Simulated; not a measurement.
# In2Tb4, a composed functional: a self-consistent calculation at fixed positions

Program: an electronic-structure code (development build), plane waves with its own PAW datasets. The cell matches entry 1539393 of the Crystallography Open Database, at 0.997 times its volume per atom.

## Input

Lengths are in Å, energies in eV and positions fractional. Keys for the starting density, mixing and convergence are left out.

```yaml
crystal:
  lattice:
    - [5.35502682, 0.0, 0.0]
    - [-2.67751341, 4.6375931, 0.0]
    - [0.0, 0.0, 6.70377425]
  atoms:
    - { symbol: In, position: [0.3333, 0.6667, 0.25] }
    - { symbol: In, position: [0.6666, 0.3333, 0.75] }
    - { symbol: Tb, position: [0.3333, 0.6667, 0.75] }
    - { symbol: Tb, position: [0.6666, 0.3333, 0.25] }
    - { symbol: Tb, position: [0.0, 0.0, 0.0] }
    - { symbol: Tb, position: [0.0, 0.0, 0.5] }
kpoints:
  mp_grid: { grid: [4, 4, 3], shift: [0.0, 0.0, 0.5] }
magnetization:
  spin_polarized: false
scf:
  occupations: { method: gaussian, width: 0.1978 }
  lower_state_search: "off"
hamiltonian:
  pseudopotentials: { kind: paw }
  xc:
    exchange: { pbe: { weight: 1.0, kappa: 0.783, mu: 0.1218 } }
    correlation: pbe
basis:
  ecutwfc: 420
```

## Result

- Free energy: -50300.2618 eV per cell, -8383.3770 eV per atom (its zero depends on the PAW datasets)
- Energy extrapolated to zero smearing: -50299.0649 eV per cell
- Valence electrons: 102
- k-points at the start of the run: 14
- Spin: not polarised

Electrons near each atom are the smooth valence density's integral over a sphere (radii in Å: In 1.40, Tb 1.40). The spheres may overlap, only waves up to 11 Å⁻¹ are summed, and the values aren't ionic charges.

| Atom | Electrons |
|---|---|
| In 1 | 11.57 |
| In 2 | 11.57 |
| Tb 3 | 16.90 |
| Tb 4 | 16.90 |
| Tb 5 | 16.87 |
| Tb 6 | 16.87 |

Long-wave Fourier components of the smooth valence density, as its integral over the cell times exp(-iG·r), in electrons:

| h k l | d, Å | Re | Im |
|---|---|---|---|
| 0 1 0 | 4.638 | 4.82 | 0.00 |
| 1 0 0 | 4.638 | 4.81 | -0.01 |
| 1 -1 0 | 4.638 | 4.81 | -0.01 |
| 0 1 1 | 3.814 | -7.76 | 0.00 |
| 0 1 -1 | 3.814 | 7.76 | 0.00 |
| 1 0 1 | 3.814 | 7.76 | 0.00 |
| 1 0 -1 | 3.814 | -7.76 | 0.00 |
| 1 -1 1 | 3.814 | -7.76 | 0.00 |
| 1 -1 -1 | 3.814 | 7.76 | 0.00 |
| 0 0 2 | 3.352 | -16.7 | 0.00 |
| 0 1 2 | 2.717 | 39.0 | 0.00 |
| 0 1 -2 | 2.717 | 39.0 | 0.00 |
| 1 0 2 | 2.717 | 39.0 | 0.01 |
| 1 0 -2 | 2.717 | 39.0 | 0.01 |

This state isn't known to be the ground state.
